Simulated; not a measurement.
# K3Ag3As2, r2SCAN: a self-consistent calculation at fixed positions

Program: an electronic-structure code (development build), plane waves with its own PAW datasets. The cell is strained, with displaced atoms. It was generated, and needn't be a real material.

## Input

Lengths are in Å, energies in eV and positions fractional. Keys for the starting density, mixing and convergence are left out.

```yaml
crystal:
  lattice:
    - [2.98398, 5.196678, -0.040291]
    - [-2.969428, 5.188276, 0.019018]
    - [-3.044743, 1.712029, 7.061776]
  atoms:
    - { symbol: K, position: [0.504902, 0.959892, 0.512072] }
    - { symbol: Ag, position: [0.522676, 0.489925, 0.987104] }
    - { symbol: Ag, position: [0.006195, 0.485704, 0.004948] }
    - { symbol: Ag, position: [0.469107, 0.009358, 0.004261] }
    - { symbol: K, position: [0.076426, 0.837443, 0.277707] }
    - { symbol: K, position: [0.921604, 0.177101, 0.731021] }
    - { symbol: As, position: [0.76411, 0.486955, 0.285337] }
    - { symbol: As, position: [0.25254, 0.514857, 0.736892] }
kpoints:
  mp_grid: { grid: [4, 4, 3], shift: [0.5, 0.5, 0.5] }
magnetization:
  spin_polarized: false
scf:
  occupations: { method: fermi_dirac }
  lower_state_search: "off"
hamiltonian:
  pseudopotentials: { kind: paw }
  xc: r2scan
basis:
  ecutwfc: 500
```

## Result

- Free energy: -37171.7067 eV per cell, -4646.4633 eV per atom (its zero depends on the PAW datasets)
- Energy extrapolated to zero smearing: -37171.7067 eV per cell
- Valence electrons: 114
- k-points at the start of the run: 24
- Spin: not polarised

Electrons near each atom are the smooth valence density's integral over a sphere (radii in Å: K 1.40, Ag 1.40, As 1.40). The spheres may overlap, only waves up to 11 Å⁻¹ are summed, and the values aren't ionic charges.

| Atom | Electrons |
|---|---|
| K 1 | 7.81 |
| Ag 2 | 18.13 |
| Ag 3 | 18.10 |
| Ag 4 | 18.14 |
| K 5 | 7.85 |
| K 6 | 7.86 |
| As 7 | 14.04 |
| As 8 | 14.18 |

Long-wave Fourier components of the smooth valence density, as the integral over the cell of the density times exp(-iG·r), in electrons:

| h k l | d, Å | Re | Im |
|---|---|---|---|
| 0 0 1 | 7.035 | 38.2 | 1.33 |
| 1 1 0 | 5.047 | -9.93 | -6.38 |
| 0 1 1 | 5.028 | -10.2 | -6.82 |
| 1 0 0 | 5.000 | -9.44 | -1.20 |
| 1 0 -1 | 4.679 | -29.1 | -0.07 |
| 1 1 1 | 4.651 | -28.4 | 1.77 |
| 0 1 0 | 4.606 | -27.9 | -1.85 |
| 0 1 2 | 3.717 | 5.45 | -7.08 |
| 1 1 -1 | 3.708 | 5.83 | -3.76 |
| 1 0 1 | 3.658 | 6.91 | -5.71 |
| 0 0 2 | 3.517 | 15.2 | 3.38 |
| 1 0 -2 | 3.301 | -22.8 | 0.25 |
| 1 1 2 | 3.269 | -23.8 | -0.28 |
| 0 1 -1 | 3.242 | -23.3 | -3.02 |

This state isn't known to be the ground state.
